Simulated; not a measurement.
# Ba4Fe2Mo2O12, PBE: a self-consistent calculation at fixed positions

Program: an electronic-structure code (development build), plane waves with its own PAW datasets. The cell is a slab in vacuum. It was generated, and needn't be a real material.

## Input

Lengths are in Å, energies in eV and positions fractional. Keys for the starting density, mixing and convergence are left out.

```yaml
crystal:
  lattice:
    - [5.703795, 0.0, 0.0]
    - [-0.026905, -5.730711, 0.0]
    - [0.0, 0.0, 18.948878]
  atoms:
    - { symbol: Ba, position: [0.111421, 0.359074, 0.048355] }
    - { symbol: Ba, position: [0.622106, 0.87539, 0.269008] }
    - { symbol: Ba, position: [0.614509, 0.863767, 0.054559] }
    - { symbol: Ba, position: [0.132284, 0.37776, 0.275037] }
    - { symbol: Fe, position: [0.121, 0.88075, 0.164036] }
    - { symbol: Fe, position: [0.624281, 0.365169, 0.36879] }
    - { symbol: Mo, position: [0.608854, 0.371513, 0.156617] }
    - { symbol: Mo, position: [0.133994, 0.869111, 0.377623] }
    - { symbol: O, position: [0.872089, 0.622492, 0.161165] }
    - { symbol: O, position: [0.359615, 0.118226, 0.3793] }
    - { symbol: O, position: [0.108852, 0.882627, 0.050516] }
    - { symbol: O, position: [0.607563, 0.366463, 0.266614] }
    - { symbol: O, position: [0.364636, 0.14863, 0.160726] }
    - { symbol: O, position: [0.887617, 0.624091, 0.379317] }
    - { symbol: O, position: [0.627651, 0.374978, 0.056654] }
    - { symbol: O, position: [0.127714, 0.855173, 0.272896] }
    - { symbol: O, position: [0.381085, 0.613757, 0.162209] }
    - { symbol: O, position: [0.907482, 0.092654, 0.377675] }
    - { symbol: O, position: [0.864248, 0.132982, 0.165037] }
    - { symbol: O, position: [0.364607, 0.639553, 0.373306] }
kpoints:
  mp_grid: { grid: [3, 3, 1], shift: [0.5, 0.5, 0.0] }
magnetization:
  spin_polarized: false
scf:
  occupations: { method: fermi_dirac }
  lower_state_search: "off"
hamiltonian:
  pseudopotentials: { kind: paw }
  xc: pbe
basis:
  ecutwfc: 420
```

## Result

- Free energy: -49489.3036 eV per cell, -2474.4652 eV per atom (its zero depends on the PAW datasets)
- Energy extrapolated to zero smearing: -49489.1673 eV per cell
- Valence electrons: 172
- k-points at the start of the run: 5
- Spin: not polarised

Electrons near each atom are the smooth valence density's integral over a sphere (radii in Å: Ba 1.40, Fe 1.40, Mo 1.40, O 0.95). The spheres may overlap, only waves up to 11 Å⁻¹ are summed, and the values aren't ionic charges.

| Atom | Electrons |
|---|---|
| Ba 1 | 7.36 |
| Ba 2 | 7.40 |
| Ba 3 | 7.37 |
| Ba 4 | 7.42 |
| Fe 5 | 15.71 |
| Fe 6 | 15.50 |
| Mo 7 | 13.45 |
| Mo 8 | 13.54 |
| O 9 | 5.63 |
| O 10 | 5.64 |
| O 11 | 5.52 |
| O 12 | 5.67 |
| O 13 | 5.71 |
| O 14 | 5.60 |
| O 15 | 5.68 |
| O 16 | 5.67 |
| O 17 | 5.69 |
| O 18 | 5.68 |
| O 19 | 5.65 |
| O 20 | 5.67 |

Long-wave Fourier components of the smooth valence density, as its integral over the cell times exp(-iG·r), in electrons:

| h k l | d, Å | Re | Im |
|---|---|---|---|
| 0 0 1 | 18.949 | 15.8 | -124 |
| 0 0 2 | 9.474 | -28.0 | -5.16 |
| 0 0 3 | 6.316 | 10.7 | -37.4 |
| 0 1 0 | 5.731 | 0.94 | -0.46 |
| 1 0 0 | 5.704 | 0.31 | -2.92 |
| 0 1 1 | 5.485 | 0.71 | -0.28 |
| 0 1 -1 | 5.485 | 1.03 | 0.56 |
| 1 0 1 | 5.462 | -1.32 | 0.82 |
| 1 0 -1 | 5.462 | 3.31 | -0.42 |
| 0 1 2 | 4.904 | 1.59 | -2.58 |
| 0 1 -2 | 4.904 | -0.88 | 1.52 |
| 1 0 2 | 4.887 | 1.21 | 0.05 |
| 1 0 -2 | 4.887 | 1.82 | 2.71 |
| 0 0 4 | 4.737 | -47.4 | 1.67 |

This state isn't known to be the ground state.
